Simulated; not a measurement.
# Tb4Cu4Se8, PBE +U: a self-consistent calculation at fixed positions

Program: an electronic-structure code (development build), plane waves with its own PAW datasets. The cell is a known structure type with other elements put in, at an estimated volume. It was generated, and needn't be a real material.

## Input

Lengths are in Å, energies in eV and positions fractional. Keys for the starting density, mixing and convergence are left out.

```yaml
crystal:
  lattice:
    - [6.705125, 0.0, 0.0]
    - [0.0, 7.387887, 0.0]
    - [-1.060619, 0.0, 6.942491]
  atoms:
    - { symbol: Tb, position: [0.80755, 0.05263, 0.19761] }
    - { symbol: Tb, position: [0.19245, 0.55263, 0.30239] }
    - { symbol: Tb, position: [0.19245, 0.94737, 0.80239] }
    - { symbol: Tb, position: [0.80755, 0.44737, 0.69761] }
    - { symbol: Cu, position: [0.4135, 0.1558, 0.4372] }
    - { symbol: Cu, position: [0.5865, 0.6558, 0.0628] }
    - { symbol: Cu, position: [0.5865, 0.8442, 0.5628] }
    - { symbol: Cu, position: [0.4135, 0.3442, 0.9372] }
    - { symbol: Se, position: [0.4116, 0.6161, 0.7196] }
    - { symbol: Se, position: [0.5884, 0.1161, 0.7804] }
    - { symbol: Se, position: [0.5884, 0.3839, 0.2804] }
    - { symbol: Se, position: [0.4116, 0.8839, 0.2196] }
    - { symbol: Se, position: [0.0832, 0.2279, 0.5008] }
    - { symbol: Se, position: [0.9168, 0.7279, 0.9992] }
    - { symbol: Se, position: [0.9168, 0.7721, 0.4992] }
    - { symbol: Se, position: [0.0832, 0.2721, 0.0008] }
kpoints:
  mp_grid: { grid: [3, 3, 3], shift: [0.5, 0.0, 0.5] }
magnetization:
  spin_polarized: false
scf:
  occupations: { method: fermi_dirac }
hamiltonian:
  pseudopotentials: { kind: paw }
  xc: pbe
  hubbard:
    projectors: all-electron-ortho-atomic
    sites:
      - { species: Cu, l: d, u_eff: 5.55 }
      - { species: Tb, l: f, u_eff: 6.46 }
basis:
  ecutwfc: 420
```

## Result

- Free energy: -110017.7694 eV per cell, -6876.1106 eV per atom (its zero depends on the PAW datasets)
- Energy extrapolated to zero smearing: -110017.6998 eV per cell
- Valence electrons: 280
- k-points at the start of the run: 10
- Spin: not polarised

Electrons near each atom are the smooth valence density's integral over a sphere (radii in Å: Tb 1.40, Cu 1.40, Se 1.40). The spheres may overlap, only waves up to 11 Å⁻¹ are summed, and the values aren't ionic charges.

| Atom | Electrons |
|---|---|
| Tb 1 | 16.63 |
| Tb 2 | 16.63 |
| Tb 3 | 16.63 |
| Tb 4 | 16.63 |
| Cu 5 | 18.67 |
| Cu 6 | 18.67 |
| Cu 7 | 18.67 |
| Cu 8 | 18.67 |
| Se 9 | 15.18 |
| Se 10 | 15.18 |
| Se 11 | 15.18 |
| Se 12 | 15.18 |
| Se 13 | 15.17 |
| Se 14 | 15.17 |
| Se 15 | 15.17 |
| Se 16 | 15.17 |

Eigenvalues of the Hubbard occupation matrices (for one spin):

- Tb 1 4f: 0.01 0.03 0.06 1.00 1.00 1.00 1.00
- Tb 2 4f: 0.01 0.03 0.06 1.00 1.00 1.00 1.00
- Tb 3 4f: 0.01 0.03 0.06 1.00 1.00 1.00 1.00
- Tb 4 4f: 0.01 0.03 0.06 1.00 1.00 1.00 1.00
- Cu 5 3d: 0.98 0.98 0.99 0.99 0.99
- Cu 6 3d: 0.98 0.98 0.99 0.99 0.99
- Cu 7 3d: 0.98 0.98 0.99 0.99 0.99
- Cu 8 3d: 0.98 0.98 0.99 0.99 0.99

Long-wave Fourier components of the smooth valence density, as its integral over the cell times exp(-iG·r), in electrons:

| h k l | d, Å | Re | Im |
|---|---|---|---|
| 1 0 0 | 6.628 | -36.5 | 0.00 |
| 0 1 1 | 5.059 | -16.4 | 0.00 |
| 0 1 -1 | 5.059 | -16.4 | 0.00 |
| 1 1 0 | 4.934 | -18.8 | 0.00 |
| 1 -1 0 | 4.934 | 18.8 | 0.00 |
| 1 1 -1 | 4.254 | 2.43 | 0.00 |
| 1 -1 -1 | 4.254 | 2.43 | 0.00 |
| 1 1 1 | 3.824 | 40.7 | 0.00 |
| 1 -1 1 | 3.824 | 40.7 | 0.00 |
| 0 2 0 | 3.694 | -24.2 | 0.00 |
| 0 0 2 | 3.471 | 6.84 | 0.00 |
| 2 0 0 | 3.314 | 35.3 | 0.00 |
| 1 0 -2 | 3.286 | -14.7 | 0.00 |
| 0 2 1 | 3.261 | -4.99 | 0.00 |

This state isn't known to be the ground state.
